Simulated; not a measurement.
# Na2Ni4O8, r2SCAN: a self-consistent calculation at fixed positions

Program: an electronic-structure code (development build), plane waves with its own PAW datasets. The cell is a known structure type with other elements put in, then strained and with its atoms displaced. It was generated, and needn't be a real material.

## Input

Lengths are in Å, energies in eV and positions fractional. Keys for the starting density, mixing and convergence are left out.

```yaml
crystal:
  lattice:
    - [0.017623, 4.326897, 4.259284]
    - [4.161137, 0.017171, 4.259736]
    - [4.163204, 4.329416, 0.015104]
  atoms:
    - { symbol: Na, position: [0.390935, 0.39315, 0.374952] }
    - { symbol: Na, position: [0.589606, 0.606302, 0.648416] }
    - { symbol: Ni, position: [0.015528, 0.961646, 0.983941] }
    - { symbol: Ni, position: [0.434085, 0.008614, 0.046224] }
    - { symbol: Ni, position: [0.003791, 0.990171, 0.496811] }
    - { symbol: Ni, position: [0.054387, 0.485141, 0.98113] }
    - { symbol: O, position: [0.195983, 0.194852, 0.265023] }
    - { symbol: O, position: [0.174943, 0.818198, 0.727174] }
    - { symbol: O, position: [0.16545, 0.276116, 0.827823] }
    - { symbol: O, position: [0.790452, 0.155307, 0.791523] }
    - { symbol: O, position: [0.758655, 0.268213, 0.257352] }
    - { symbol: O, position: [0.769098, 0.762927, 0.809887] }
    - { symbol: O, position: [0.244505, 0.782472, 0.224819] }
    - { symbol: O, position: [0.786275, 0.764181, 0.235546] }
kpoints:
  mp_grid: { grid: [4, 4, 4], shift: [0.0, 0.0, 0.0] }
magnetization:
  spin_polarized: false
scf:
  occupations: { method: fermi_dirac }
  lower_state_search: "off"
hamiltonian:
  pseudopotentials: { kind: paw }
  xc: r2scan
basis:
  ecutwfc: 500
```

## Result

- Free energy: -30895.2427 eV per cell, -2206.8031 eV per atom (its zero depends on the PAW datasets)
- Energy extrapolated to zero smearing: -30895.0859 eV per cell
- Valence electrons: 138
- k-points at the start of the run: 36
- Spin: not polarised

Electrons near each atom are the smooth valence density's integral over a sphere (radii in Å: Na 1.40, Ni 1.38, O 0.95). The spheres may overlap, only waves up to 11 Å⁻¹ are summed, and the values aren't ionic charges.

| Atom | Electrons |
|---|---|
| Na 1 | 9.26 |
| Na 2 | 8.68 |
| Ni 3 | 18.78 |
| Ni 4 | 18.60 |
| Ni 5 | 19.03 |
| Ni 6 | 18.89 |
| O 7 | 5.87 |
| O 8 | 5.83 |
| O 9 | 5.83 |
| O 10 | 5.62 |
| O 11 | 5.54 |
| O 12 | 5.56 |
| O 13 | 5.71 |
| O 14 | 5.56 |

Long-wave Fourier components of the smooth valence density, as its integral over the cell times exp(-iG·r), in electrons:

| h k l | d, Å | Re | Im |
|---|---|---|---|
| 1 1 1 | 4.915 | -31.3 | 3.51 |
| 0 0 1 | 4.892 | 26.3 | -1.88 |
| 0 1 0 | 4.889 | 26.5 | 3.13 |
| 1 0 0 | 4.888 | 30.0 | -12.8 |
| 1 0 1 | 4.319 | 1.62 | -0.34 |
| 1 1 0 | 4.252 | 6.65 | -0.95 |
| 0 1 1 | 4.153 | -1.10 | -2.91 |
| 2 1 1 | 3.035 | -15.7 | 16.5 |
| 0 1 -1 | 3.025 | 13.4 | 3.92 |
| 1 1 2 | 3.001 | -16.6 | 4.98 |
| 1 -1 0 | 2.987 | 17.3 | -4.67 |
| 1 2 1 | 2.977 | -17.2 | 11.9 |
| 1 0 -1 | 2.966 | 16.3 | -16.2 |
| 2 1 2 | 2.598 | 37.1 | 8.52 |

This state isn't known to be the ground state.
